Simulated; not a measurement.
# CaF2NaBr, r2SCAN: a self-consistent calculation at fixed positions

Program: an electronic-structure code (development build), plane waves with its own PAW datasets. The cell is a stack of two films. It was generated, and needn't be a real material.

## Input

Lengths are in Å, energies in eV and positions fractional. Keys for the starting density, mixing and convergence are left out.

```yaml
crystal:
  lattice:
    - [4.015654, 0.000226, -0.001343]
    - [2.008023, 3.474639, -0.002355]
    - [-0.002512, -0.003635, 7.515021]
  atoms:
    - { symbol: Ca, position: [0.404513, 0.756439, 0.197214] }
    - { symbol: F, position: [0.757399, 0.081999, 0.275436] }
    - { symbol: F, position: [0.06691, 0.442741, 0.083122] }
    - { symbol: Na, position: [0.161441, 0.248003, 0.5582] }
    - { symbol: Br, position: [0.797032, 0.937292, 0.786144] }
kpoints:
  mp_grid: { grid: [5, 5, 3], shift: [0.0, 0.0, 0.5] }
magnetization:
  spin_polarized: false
scf:
  occupations: { method: fermi_dirac, width: 0.1434 }
  lower_state_search: "off"
hamiltonian:
  pseudopotentials: { kind: paw }
  xc: r2scan
basis:
  ecutwfc: 500
```

## Result

- Free energy: -7730.5378 eV per cell, -1546.1076 eV per atom (its zero depends on the PAW datasets)
- Energy extrapolated to zero smearing: -7730.5376 eV per cell
- Valence electrons: 40
- k-points at the start of the run: 38
- Spin: not polarised

Electrons near each atom are the smooth valence density's integral over a sphere (radii in Å: Ca 1.40, F 0.96, Na 1.40, Br 1.40). The spheres may overlap, only waves up to 11 Å⁻¹ are summed, and the values aren't ionic charges.

| Atom | Electrons |
|---|---|
| Ca 1 | 8.33 |
| F 2 | 6.73 |
| F 3 | 6.71 |
| Na 4 | 8.22 |
| Br 5 | 6.09 |

Long-wave Fourier components of the smooth valence density, as its integral over the cell times exp(-iG·r), in electrons:

| h k l | d, Å | Re | Im |
|---|---|---|---|
| 0 0 1 | 7.515 | 1.44 | -9.17 |
| 0 0 2 | 3.757 | -6.44 | -10.7 |
| 1 1 0 | 3.477 | -5.78 | 0.11 |
| 1 0 0 | 3.477 | 5.43 | -2.35 |
| 0 1 0 | 3.474 | 3.37 | -4.52 |
| 1 1 -1 | 3.157 | 2.28 | 7.36 |
| 1 0 -1 | 3.155 | -0.72 | -1.85 |
| 1 0 1 | 3.155 | 0.24 | 5.76 |
| 0 1 -1 | 3.155 | -7.81 | 6.75 |
| 1 1 1 | 3.154 | -0.64 | -3.45 |
| 0 1 1 | 3.153 | -1.93 | 7.60 |
| 1 1 -2 | 2.553 | -4.15 | -11.9 |
| 0 1 -2 | 2.552 | -5.98 | -13.8 |
| 1 0 -2 | 2.552 | 16.6 | -5.79 |

This state isn't known to be the ground state.
